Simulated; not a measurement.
# Si2URu2, PBE +U: a self-consistent calculation at fixed positions

Program: an electronic-structure code (development build), plane waves with its own PAW datasets. The cell matches entry 1539916 of the Crystallography Open Database, at 1.011 times its volume per atom.

## Input

Lengths are in Å, energies in eV and positions fractional. Keys for the starting density, mixing and convergence are left out.

```yaml
crystal:
  lattice:
    - [-2.07231036, 2.07231036, 4.81699261]
    - [2.07231036, -2.07231036, 4.81699261]
    - [2.07231036, 2.07231036, -4.81699261]
  atoms:
    - { symbol: Si, position: [0.371, 0.371, 0.0], spin: 0.6 }
    - { symbol: Si, position: [0.629, 0.629, 0.0], spin: 0.6 }
    - { symbol: U, position: [0.0, 0.0, 0.0], spin: 3.0 }
    - { symbol: Ru, position: [0.75, 0.25, 0.5], spin: 1.23 }
    - { symbol: Ru, position: [0.25, 0.75, 0.5], spin: 1.23 }
kpoints:
  mp_grid: { grid: [5, 5, 6], shift: [0.0, 0.0, 0.0] }
magnetization:
  spin_polarized: true
scf:
  occupations: { method: fermi_dirac }
hamiltonian:
  pseudopotentials: { kind: paw }
  xc: pbe
  hubbard:
    projectors: all-electron-ortho-atomic
    sites: [{ species: U, l: f, u_eff: 4.42 }]
basis:
  ecutwfc: 420
```

## Result

- Free energy: -27121.2073 eV per cell, -5424.2415 eV per atom (its zero depends on the PAW datasets)
- Energy extrapolated to zero smearing: -27121.1695 eV per cell
- Valence electrons: 54
- k-points at the start of the run: 48
- Spin: collinear
- Total spin moment of the cell: about 2.8 μB

Electrons near each atom are the smooth valence density's integral over a sphere (radii in Å: Si 1.40, U 1.40, Ru 1.40). The spheres may overlap, only waves up to 11 Å⁻¹ are summed, and the values aren't ionic charges. The spin moments are the program's own, from other spheres that don't overlap.

| Atom | Electrons | Spin moment, μB |
|---|---|---|
| Si 1 | 4.05 | 0.00 |
| Si 2 | 4.05 | 0.00 |
| U 3 | 10.90 | 2.60 |
| Ru 4 | 15.54 | -0.07 |
| Ru 5 | 15.54 | -0.07 |

Eigenvalues of the Hubbard occupation matrices (spin up; spin down):

- U 3 5f: 0.02 0.02 0.02 0.02 0.83 0.94 0.94; 0.01 0.01 0.01 0.02 0.02 0.02 0.02

Long-wave Fourier components of the smooth valence density, as the integral over the cell of the density times exp(-iG·r), in electrons:

| h k l | d, Å | Re | Im |
|---|---|---|---|
| 1 1 -1 | 4.817 | -16.9 | 0.00 |
| 0 1 0 | 3.807 | 5.10 | 0.00 |
| 0 1 -1 | 3.807 | 5.10 | 0.00 |
| 1 0 0 | 3.807 | 5.10 | 0.00 |
| 1 0 -1 | 3.807 | 5.10 | 0.00 |
| 0 0 1 | 2.931 | -11.6 | 0.00 |
| 1 -1 0 | 2.931 | -11.6 | 0.00 |
| 1 2 -2 | 2.538 | 4.98 | 0.00 |
| 1 2 -1 | 2.538 | 4.98 | 0.00 |
| 2 1 -2 | 2.538 | 4.98 | 0.00 |
| 2 1 -1 | 2.538 | 4.98 | 0.00 |
| 0 2 -1 | 2.504 | 19.8 | 0.00 |
| 1 1 0 | 2.504 | 19.8 | 0.00 |
| 1 1 -2 | 2.504 | 19.8 | 0.00 |

This state isn't known to be the ground state. An open f shell has many self-consistent states, and a run often ends in a higher one.
